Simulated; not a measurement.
# BiRb2BeF6, PBE: a self-consistent calculation at fixed positions

Program: an electronic-structure code (development build), plane waves with its own PAW datasets. The cell is a known structure type with other elements put in, then strained and with its atoms displaced. It was generated, and needn't be a real material.

## Input

Lengths are in Å, energies in eV and positions fractional. Keys for the starting density, mixing and convergence are left out.

```yaml
crystal:
  lattice:
    - [0.009778, 4.523396, 4.467486]
    - [4.469153, 0.062368, 4.414896]
    - [4.543729, 4.545381, -0.012208]
  atoms:
    - { symbol: Bi, position: [0.962017, 0.029735, 0.992896] }
    - { symbol: Rb, position: [0.264792, 0.226107, 0.259306] }
    - { symbol: Rb, position: [0.718669, 0.750559, 0.768186] }
    - { symbol: Be, position: [0.460093, 0.479475, 0.532631] }
    - { symbol: F, position: [0.761552, 0.206631, 0.205145] }
    - { symbol: F, position: [0.269598, 0.840577, 0.160355] }
    - { symbol: F, position: [0.236008, 0.71867, 0.821249] }
    - { symbol: F, position: [0.804517, 0.221867, 0.729166] }
    - { symbol: F, position: [0.25959, 0.229775, 0.790606] }
    - { symbol: F, position: [0.77467, 0.754671, 0.23661] }
kpoints:
  mp_grid: { grid: [4, 4, 4], shift: [0.5, 0.0, 0.5] }
magnetization:
  spin_polarized: false
scf:
  occupations: { method: fermi_dirac }
  lower_state_search: "off"
hamiltonian:
  pseudopotentials: { kind: paw }
  xc: pbe
basis:
  ecutwfc: 420
```

## Result

- Free energy: -23874.5296 eV per cell, -2387.4530 eV per atom (its zero depends on the PAW datasets)
- Energy extrapolated to zero smearing: -23874.4814 eV per cell
- Valence electrons: 77
- k-points at the start of the run: 32
- Spin: not polarised

Electrons near each atom are the smooth valence density's integral over a sphere (radii in Å: Bi 1.40, Rb 1.40, Be 1.31, F 0.96). The spheres may overlap, only waves up to 11 Å⁻¹ are summed, and the values aren't ionic charges.

| Atom | Electrons |
|---|---|
| Bi 1 | 13.73 |
| Rb 2 | 7.46 |
| Rb 3 | 7.46 |
| Be 4 | 1.10 |
| F 5 | 6.91 |
| F 6 | 6.70 |
| F 7 | 6.69 |
| F 8 | 6.78 |
| F 9 | 6.69 |
| F 10 | 6.71 |

Long-wave Fourier components of the smooth valence density, as its integral over the cell times exp(-iG·r), in electrons:

| h k l | d, Å | Re | Im |
|---|---|---|---|
| 0 0 1 | 5.219 | 20.3 | 1.06 |
| 1 1 1 | 5.200 | 13.7 | 1.77 |
| 1 0 0 | 5.186 | 11.2 | 1.77 |
| 0 1 0 | 5.105 | 17.3 | -2.74 |
| 1 0 1 | 4.503 | 11.8 | -1.31 |
| 0 1 1 | 4.501 | 13.1 | -1.63 |
| 1 1 0 | 4.447 | 10.5 | -2.04 |
| 1 1 2 | 3.213 | 9.01 | -5.30 |
| 1 0 -1 | 3.187 | 5.55 | -4.06 |
| 2 1 1 | 3.179 | 6.15 | 11.9 |
| 1 -1 0 | 3.154 | 6.84 | 4.34 |
| 0 1 -1 | 3.149 | 8.44 | 6.37 |
| 1 2 1 | 3.140 | 6.32 | -5.42 |
| 0 1 2 | 2.734 | 1.87 | -1.10 |

This state isn't known to be the ground state.
